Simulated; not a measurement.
# Ga3Dy, r2SCAN: a self-consistent calculation at fixed positions

Program: an electronic-structure code (development build), plane waves with its own PAW datasets. The cell is strained, with displaced atoms. It was generated, and needn't be a real material.

## Input

Lengths are in Å, energies in eV and positions fractional. Keys for the starting density, mixing and convergence are left out.

```yaml
crystal:
  lattice:
    - [4.499332, -0.053178, -0.06147]
    - [-0.053178, 4.399081, 0.018963]
    - [-0.06147, 0.018963, 4.293385]
  atoms:
    - { symbol: Ga, position: [0.98968, 0.501144, 0.510298] }
    - { symbol: Ga, position: [0.501349, 0.992856, 0.492519] }
    - { symbol: Ga, position: [0.514791, 0.498822, 0.006609] }
    - { symbol: Dy, position: [0.021797, 0.002793, 0.000454] }
kpoints:
  mp_grid: { grid: [4, 4, 4], shift: [0.0, 0.5, 0.0] }
magnetization:
  spin_polarized: true
scf:
  occupations: { method: cold, width: 0.0201 }
hamiltonian:
  pseudopotentials: { kind: paw }
  xc: r2scan
basis:
  ecutwfc: 500
```

## Result

- Free energy: -21990.9012 eV per cell, -5497.7253 eV per atom (its zero depends on the PAW datasets)
- Energy extrapolated to zero smearing: -21990.9011 eV per cell
- Valence electrons: 59
- k-points at the start of the run: 32
- Spin: collinear
- Total spin moment of the cell: about 4.7 μB

Electrons near each atom are the smooth valence density's integral over a sphere (radii in Å: Ga 1.40, Dy 1.40). The spheres may overlap, only waves up to 11 Å⁻¹ are summed, and the values aren't ionic charges. The spin moments are the program's own, from other spheres that don't overlap.

| Atom | Electrons | Spin moment, μB |
|---|---|---|
| Ga 1 | 11.92 | -0.03 |
| Ga 2 | 11.91 | -0.03 |
| Ga 3 | 11.89 | -0.02 |
| Dy 4 | 17.84 | 4.76 |

Long-wave Fourier components of the smooth valence density, as its integral over the cell times exp(-iG·r), in electrons:

| h k l | d, Å | Re | Im |
|---|---|---|---|
| 1 0 0 | 4.497 | 4.81 | -0.37 |
| 0 1 0 | 4.398 | 4.84 | 0.20 |
| 0 0 1 | 4.292 | 4.79 | -0.29 |
| 1 -1 0 | 3.182 | 3.54 | -2.67 |
| 1 0 -1 | 3.149 | 3.57 | -2.98 |
| 1 1 0 | 3.108 | 3.36 | -3.64 |
| 0 1 1 | 3.084 | 3.53 | -1.46 |
| 1 0 1 | 3.063 | 3.42 | -0.18 |
| 0 1 -1 | 3.059 | 3.46 | -0.09 |
| 1 -1 -1 | 2.588 | 35.9 | -1.48 |
| 1 1 -1 | 2.533 | 35.3 | -1.09 |
| 1 -1 1 | 2.526 | 35.2 | -2.47 |
| 1 1 1 | 2.501 | 34.9 | -2.10 |
| 2 0 0 | 2.248 | 31.9 | -3.17 |

This state isn't known to be the ground state. An open f shell has many self-consistent states, and a run often ends in a higher one.
